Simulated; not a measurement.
# Fe5Dy, PBE: a self-consistent calculation at fixed positions

Program: an electronic-structure code (development build), plane waves with its own PAW datasets. The cell is strained, with displaced atoms. It was generated, and needn't be a real material.

## Input

Lengths are in Å, energies in eV and positions fractional. Keys for the starting density, mixing and convergence are left out.

```yaml
crystal:
  lattice:
    - [2.465947, 4.291488, -0.005629]
    - [-2.48946, 4.305063, -0.018887]
    - [0.011094, -0.011843, 4.112638]
  atoms:
    - { symbol: Fe, position: [0.315554, 0.382446, 0.996984] }
    - { symbol: Fe, position: [0.645527, 0.686956, 0.962063] }
    - { symbol: Fe, position: [0.519343, 0.538923, 0.467194] }
    - { symbol: Fe, position: [0.461581, 0.001309, 0.526814] }
    - { symbol: Fe, position: [0.039285, 0.486761, 0.435804] }
    - { symbol: Dy, position: [0.01221, 0.966871, 0.946164] }
kpoints:
  mp_grid: { grid: [4, 4, 5], shift: [0.5, 0.5, 0.5] }
magnetization:
  spin_polarized: false
scf:
  occupations: { method: fermi_dirac }
  lower_state_search: "off"
hamiltonian:
  pseudopotentials: { kind: paw }
  xc: pbe
basis:
  ecutwfc: 420
```

## Result

- Free energy: -33002.0820 eV per cell, -5500.3470 eV per atom (its zero depends on the PAW datasets)
- Energy extrapolated to zero smearing: -33001.5735 eV per cell
- Valence electrons: 100
- k-points at the start of the run: 40
- Spin: not polarised

Electrons near each atom are the smooth valence density's integral over a sphere (radii in Å: Fe 1.40, Dy 1.40). The spheres may overlap, only waves up to 11 Å⁻¹ are summed, and the values aren't ionic charges.

| Atom | Electrons |
|---|---|
| Fe 1 | 15.97 |
| Fe 2 | 15.96 |
| Fe 3 | 16.05 |
| Fe 4 | 16.03 |
| Fe 5 | 16.00 |
| Dy 6 | 18.05 |

Long-wave Fourier components of the smooth valence density, as its integral over the cell times exp(-iG·r), in electrons:

| h k l | d, Å | Re | Im |
|---|---|---|---|
| 0 1 0 | 4.303 | -12.9 | 8.64 |
| 1 1 0 | 4.298 | -9.30 | -2.64 |
| 1 0 0 | 4.283 | -11.4 | -7.75 |
| 0 0 1 | 4.112 | 2.33 | 2.77 |
| 0 1 -1 | 2.984 | 12.0 | -8.28 |
| 1 1 -1 | 2.980 | 11.6 | 4.54 |
| 1 0 1 | 2.969 | 10.3 | -0.15 |
| 1 0 -1 | 2.964 | 14.3 | 2.76 |
| 1 1 1 | 2.963 | 15.4 | 10.7 |
| 0 1 1 | 2.962 | 5.88 | 14.8 |
| 1 2 0 | 2.486 | 21.0 | 0.25 |
| 1 -1 0 | 2.478 | 19.9 | 5.78 |
| 2 1 0 | 2.475 | 21.6 | 14.5 |
| 0 2 0 | 2.152 | 28.8 | 3.44 |

This state isn't known to be the ground state.
